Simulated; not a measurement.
# Sr4Sb2MnCdO12, r2SCAN: a self-consistent calculation at fixed positions

Program: an electronic-structure code (development build), plane waves with its own PAW datasets. The cell is a crystal's, with a point defect. It was generated, and needn't be a real material.

## Input

Lengths are in Å, energies in eV and positions fractional. Keys for the starting density, mixing and convergence are left out.

```yaml
crystal:
  lattice:
    - [-2.892238, 2.685527, 3.904927]
    - [5.752983, -0.089791, 0.040074]
    - [2.712657, 8.344886, -4.226553]
  atoms:
    - { symbol: Sr, position: [0.385563, 0.759926, 0.870352] }
    - { symbol: Sr, position: [0.888113, 0.757506, 0.371786] }
    - { symbol: Sr, position: [0.13898, 0.259155, 0.618544] }
    - { symbol: Sr, position: [0.646721, 0.26099, 0.121419] }
    - { symbol: Sb, position: [0.999391, 0.001915, 0.998101] }
    - { symbol: Sb, position: [0.505492, 0.990116, 0.502426] }
    - { symbol: Mn, position: [0.244514, 0.498555, 0.252188] }
    - { symbol: Cd, position: [0.747081, 0.50365, 0.750831] }
    - { symbol: O, position: [0.146822, 0.76787, 0.616048] }
    - { symbol: O, position: [0.646896, 0.769071, 0.11571] }
    - { symbol: O, position: [0.352784, 0.233298, 0.880449] }
    - { symbol: O, position: [0.838487, 0.226685, 0.383013] }
    - { symbol: O, position: [0.149383, 0.262274, 0.106798] }
    - { symbol: O, position: [0.654421, 0.262004, 0.608328] }
    - { symbol: O, position: [0.148764, 0.785608, 0.109256] }
    - { symbol: O, position: [0.641148, 0.772134, 0.611196] }
    - { symbol: O, position: [0.407547, 0.775082, 0.371012] }
    - { symbol: O, position: [0.90547, 0.778668, 0.868418] }
    - { symbol: O, position: [0.407715, 0.249976, 0.36752] }
    - { symbol: O, position: [0.919466, 0.265229, 0.867901] }
kpoints:
  mp_grid: { grid: [4, 4, 2], shift: [0.5, 0.0, 0.5] }
magnetization:
  spin_polarized: false
scf:
  occupations: { method: fermi_dirac }
  lower_state_search: "off"
hamiltonian:
  pseudopotentials: { kind: paw }
  xc: r2scan
basis:
  ecutwfc: 500
```

## Result

- Free energy: -46222.5214 eV per cell, -2311.1261 eV per atom (its zero depends on the PAW datasets)
- Energy extrapolated to zero smearing: -46222.3135 eV per cell
- Valence electrons: 177
- k-points at the start of the run: 16
- Spin: not polarised

Electrons near each atom are the smooth valence density's integral over a sphere (radii in Å: Sr 1.40, Sb 1.40, Mn 1.40, Cd 1.40, O 0.95). The spheres may overlap, only waves up to 11 Å⁻¹ are summed, and the values aren't ionic charges.

| Atom | Electrons |
|---|---|
| Sr 1 | 8.01 |
| Sr 2 | 8.00 |
| Sr 3 | 8.00 |
| Sr 4 | 8.00 |
| Sb 5 | 14.71 |
| Sb 6 | 14.85 |
| Mn 7 | 14.36 |
| Cd 8 | 19.31 |
| O 9 | 5.81 |
| O 10 | 5.78 |
| O 11 | 5.82 |
| O 12 | 5.83 |
| O 13 | 5.79 |
| O 14 | 5.81 |
| O 15 | 5.76 |
| O 16 | 5.85 |
| O 17 | 5.80 |
| O 18 | 5.83 |
| O 19 | 5.71 |
| O 20 | 5.78 |

Long-wave Fourier components of the smooth valence density, as its integral over the cell times exp(-iG·r), in electrons:

| h k l | d, Å | Re | Im |
|---|---|---|---|
| 0 0 1 | 9.328 | -0.29 | 5.41 |
| 1 -1 0 | 4.860 | -0.03 | -3.00 |
| 0 1 1 | 4.780 | -0.64 | -5.38 |
| 0 1 0 | 4.698 | -1.26 | 0.53 |
| 1 0 0 | 4.694 | 0.17 | 4.69 |
| 0 0 2 | 4.664 | -1.20 | 0.84 |
| 1 -1 -1 | 4.641 | -1.07 | -2.54 |
| 1 0 1 | 4.418 | -0.63 | -1.15 |
| 1 -1 1 | 4.041 | 45.0 | 0.73 |
| 1 0 -1 | 4.000 | 44.1 | -7.22 |
| 0 1 2 | 3.916 | 44.7 | 0.28 |
| 0 1 -1 | 3.784 | 0.66 | 3.22 |
| 1 -1 -2 | 3.689 | -0.63 | 4.62 |
| 1 0 2 | 3.533 | 0.56 | -3.08 |

This state isn't known to be the ground state.
